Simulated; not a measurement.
# Hf2Br8, a composed functional: a self-consistent calculation at fixed positions

Program: an electronic-structure code (development build), plane waves with its own PAW datasets. The cell is a known structure type with other elements put in, at an estimated volume, with no exact symmetry. It was generated, and needn't be a real material.

## Input

Lengths are in Å, energies in eV and positions fractional. Keys for the starting density, mixing and convergence are left out.

```yaml
crystal:
  lattice:
    - [6.69563342, 0.02637267, -0.05623161]
    - [0.0307489, 7.85493033, -0.02176576]
    - [-2.19362938, -0.02572633, 6.42419534]
  atoms:
    - { symbol: Hf, position: [0.470465, 0.341539, 0.238938] }
    - { symbol: Hf, position: [0.521511, 0.692306, 0.748531] }
    - { symbol: Br, position: [0.228599, 0.581641, 0.992004] }
    - { symbol: Br, position: [0.725651, 0.624453, 0.498638] }
    - { symbol: Br, position: [0.718494, 0.422785, 0.984068] }
    - { symbol: Br, position: [0.270746, 0.382106, 0.515935] }
    - { symbol: Br, position: [0.224851, 0.132141, 0.051795] }
    - { symbol: Br, position: [0.780865, 0.116554, 0.499944] }
    - { symbol: Br, position: [0.780915, 0.844193, 0.978647] }
    - { symbol: Br, position: [0.22894, 0.852573, 0.505683] }
kpoints:
  mp_grid: { grid: [3, 3, 3], shift: [0.0, 0.5, 0.0] }
magnetization:
  spin_polarized: false
scf:
  occupations: { method: fermi_dirac }
  lower_state_search: "off"
hamiltonian:
  pseudopotentials: { kind: paw }
  xc:
    exchange: { pbe: { weight: 1.0, kappa: 0.993, mu: 0.1604 } }
    correlation: { pbe: { weight: 1.0, beta: 0.0322 } }
basis:
  ecutwfc: 420
```

## Result

- Free energy: -53463.7806 eV per cell, -5346.3781 eV per atom (its zero depends on the PAW datasets)
- Energy extrapolated to zero smearing: -53463.7806 eV per cell
- Valence electrons: 108
- k-points at the start of the run: 14
- Spin: not polarised

Electrons near each atom are the smooth valence density's integral over a sphere (radii in Å: Hf 1.40, Br 1.40). The spheres may overlap, only waves up to 11 Å⁻¹ are summed, and the values aren't ionic charges.

| Atom | Electrons |
|---|---|
| Hf 1 | 23.77 |
| Hf 2 | 24.08 |
| Br 3 | 6.08 |
| Br 4 | 6.11 |
| Br 5 | 6.10 |
| Br 6 | 6.07 |
| Br 7 | 6.16 |
| Br 8 | 6.01 |
| Br 9 | 6.28 |
| Br 10 | 6.13 |

Long-wave Fourier components of the smooth valence density, as its integral over the cell times exp(-iG·r), in electrons:

| h k l | d, Å | Re | Im |
|---|---|---|---|
| 0 1 0 | 7.855 | -25.4 | 3.92 |
| 0 0 1 | 6.405 | 0.83 | 0.62 |
| 1 0 0 | 6.318 | -43.7 | -1.31 |
| 1 0 -1 | 5.500 | 9.01 | 0.32 |
| 0 1 -1 | 4.977 | 36.6 | -3.93 |
| 0 1 1 | 4.951 | -43.0 | 0.94 |
| 1 1 0 | 4.937 | 14.0 | -0.06 |
| 1 -1 0 | 4.910 | 31.2 | 2.94 |
| 1 1 -1 | 4.525 | -41.6 | 3.89 |
| 1 -1 -1 | 4.485 | 37.8 | 1.46 |
| 0 2 0 | 3.927 | -20.9 | 4.24 |
| 1 0 1 | 3.899 | -8.14 | -0.59 |
| 1 1 1 | 3.493 | 31.7 | -0.87 |
| 1 -1 1 | 3.492 | -28.0 | -7.47 |

This state isn't known to be the ground state.
